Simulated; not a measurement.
# Ta2O6Ag2, a composed functional: a self-consistent calculation at fixed positions

Program: an electronic-structure code (development build), plane waves with its own PAW datasets. The cell is strained, with displaced atoms. It was generated, and needn't be a real material.

## Input

Lengths are in Å, energies in eV and positions fractional. Keys for the starting density, mixing and convergence are left out.

```yaml
crystal:
  lattice:
    - [5.642203, 0.089311, -0.153503]
    - [-2.743756, 4.968679, 0.01621]
    - [-0.178517, -3.400036, 4.655713]
  atoms:
    - { symbol: Ta, position: [0.983139, 0.969205, 0.976542] }
    - { symbol: Ta, position: [0.52871, 0.021723, 0.491504] }
    - { symbol: O, position: [0.816903, 0.524851, 0.769632] }
    - { symbol: O, position: [0.248954, 0.07375, 0.783213] }
    - { symbol: O, position: [0.710198, 0.955984, 0.751008] }
    - { symbol: O, position: [0.727882, 0.924705, 0.233853] }
    - { symbol: O, position: [0.191018, 0.518132, 0.259044] }
    - { symbol: O, position: [0.290955, 0.038124, 0.21349] }
    - { symbol: Ag, position: [0.282293, 0.512398, 0.790858] }
    - { symbol: Ag, position: [0.756974, 0.504172, 0.254342] }
kpoints:
  mp_grid: { grid: [4, 5, 4], shift: [0.5, 0.0, 0.5] }
magnetization:
  spin_polarized: false
scf:
  occupations: { method: fermi_dirac, width: 0.0301 }
  lower_state_search: "off"
hamiltonian:
  pseudopotentials: { kind: paw }
  xc: { exchange: b88, correlation: pbe }
basis:
  ecutwfc: 420
```

## Result

- Free energy: -38569.7278 eV per cell, -3856.9728 eV per atom (its zero depends on the PAW datasets)
- Energy extrapolated to zero smearing: -38569.7278 eV per cell
- Valence electrons: 100
- k-points at the start of the run: 40
- Spin: not polarised

Electrons near each atom are the smooth valence density's integral over a sphere (radii in Å: Ta 1.40, O 0.95, Ag 1.40). The spheres may overlap, only waves up to 11 Å⁻¹ are summed, and the values aren't ionic charges.

| Atom | Electrons |
|---|---|
| Ta 1 | 12.13 |
| Ta 2 | 11.35 |
| O 3 | 5.84 |
| O 4 | 5.66 |
| O 5 | 5.78 |
| O 6 | 5.72 |
| O 7 | 5.63 |
| O 8 | 5.77 |
| Ag 9 | 17.84 |
| Ag 10 | 17.82 |

Long-wave Fourier components of the smooth valence density, as its integral over the cell times exp(-iG·r), in electrons:

| h k l | d, Å | Re | Im |
|---|---|---|---|
| 0 1 -1 | 4.746 | -2.11 | 1.22 |
| 1 -1 0 | 4.627 | 2.04 | -0.66 |
| 0 0 1 | 4.609 | 6.79 | 0.33 |
| 1 0 0 | 4.596 | -1.59 | 2.63 |
| 1 0 -1 | 4.157 | -4.32 | -4.72 |
| 0 1 0 | 4.013 | -4.42 | 3.69 |
| 1 -1 1 | 3.905 | -2.96 | 6.18 |
| 1 1 -1 | 2.912 | 27.4 | -3.32 |
| 0 1 -2 | 2.877 | 28.0 | 4.40 |
| 1 -1 -1 | 2.863 | 29.5 | -4.10 |
| 1 -2 1 | 2.836 | 26.2 | -5.61 |
| 2 -1 0 | 2.817 | 25.0 | -6.34 |
| 1 0 1 | 2.763 | 26.1 | -5.24 |
| 1 1 -2 | 2.518 | 12.9 | 1.76 |

This state isn't known to be the ground state.
